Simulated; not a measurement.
# Cs2CaTeO6, r2SCAN: a self-consistent calculation at fixed positions

Program: an electronic-structure code (development build), plane waves with its own PAW datasets. The cell is a known structure type with other elements put in, then strained and with its atoms displaced. It was generated, and needn't be a real material.

## Input

Lengths are in Å, energies in eV and positions fractional. Keys for the starting density, mixing and convergence are left out.

```yaml
crystal:
  lattice:
    - [0.005816, 4.25766, 4.25734]
    - [4.297743, 0.010785, 4.252372]
    - [4.32896, 4.283908, -0.020431]
  atoms:
    - { symbol: Cs, position: [0.247536, 0.246657, 0.25057] }
    - { symbol: Cs, position: [0.743458, 0.745657, 0.768978] }
    - { symbol: Ca, position: [0.996455, 0.012093, 0.005977] }
    - { symbol: Te, position: [0.520057, 0.505286, 0.491968] }
    - { symbol: O, position: [0.729342, 0.268633, 0.273749] }
    - { symbol: O, position: [0.275552, 0.729255, 0.248961] }
    - { symbol: O, position: [0.286466, 0.726188, 0.723516] }
    - { symbol: O, position: [0.741394, 0.249539, 0.733319] }
    - { symbol: O, position: [0.269786, 0.281242, 0.71318] }
    - { symbol: O, position: [0.734355, 0.736282, 0.268683] }
kpoints:
  mp_grid: { grid: [4, 4, 4], shift: [0.5, 0.5, 0.0] }
magnetization:
  spin_polarized: false
scf:
  occupations: { method: fermi_dirac }
  lower_state_search: "off"
hamiltonian:
  pseudopotentials: { kind: paw }
  xc: r2scan
basis:
  ecutwfc: 500
```

## Result

- Free energy: -23599.1255 eV per cell, -2359.9126 eV per atom (its zero depends on the PAW datasets)
- Energy extrapolated to zero smearing: -23598.9549 eV per cell
- Valence electrons: 80
- k-points at the start of the run: 32
- Spin: not polarised

Electrons near each atom are the smooth valence density's integral over a sphere (radii in Å: Cs 1.40, Ca 1.40, Te 1.40, O 0.95). The spheres may overlap, only waves up to 11 Å⁻¹ are summed, and the values aren't ionic charges.

| Atom | Electrons |
|---|---|
| Cs 1 | 6.76 |
| Cs 2 | 6.76 |
| Ca 3 | 8.64 |
| Te 4 | 14.88 |
| O 5 | 5.66 |
| O 6 | 5.58 |
| O 7 | 5.64 |
| O 8 | 5.65 |
| O 9 | 5.59 |
| O 10 | 5.71 |

Long-wave Fourier components of the smooth valence density, as its integral over the cell times exp(-iG·r), in electrons:

| h k l | d, Å | Re | Im |
|---|---|---|---|
| 0 0 1 | 4.972 | -8.23 | -1.13 |
| 1 1 1 | 4.941 | -8.26 | 0.65 |
| 1 0 0 | 4.932 | -9.12 | 1.93 |
| 0 1 0 | 4.924 | -8.46 | -0.15 |
| 0 1 1 | 4.310 | 19.3 | 0.82 |
| 1 0 1 | 4.265 | 19.0 | -0.64 |
| 1 1 0 | 4.265 | 19.2 | -2.25 |
| 1 1 2 | 3.045 | 12.3 | -2.27 |
| 1 0 -1 | 3.041 | 12.6 | -0.61 |
| 1 2 1 | 3.023 | 12.0 | -0.28 |
| 0 1 -1 | 3.021 | 12.3 | 0.45 |
| 1 -1 0 | 3.019 | 12.4 | 1.74 |
| 2 1 1 | 3.010 | 11.8 | -3.01 |
| 0 1 2 | 2.606 | -2.00 | -1.28 |

This state isn't known to be the ground state.
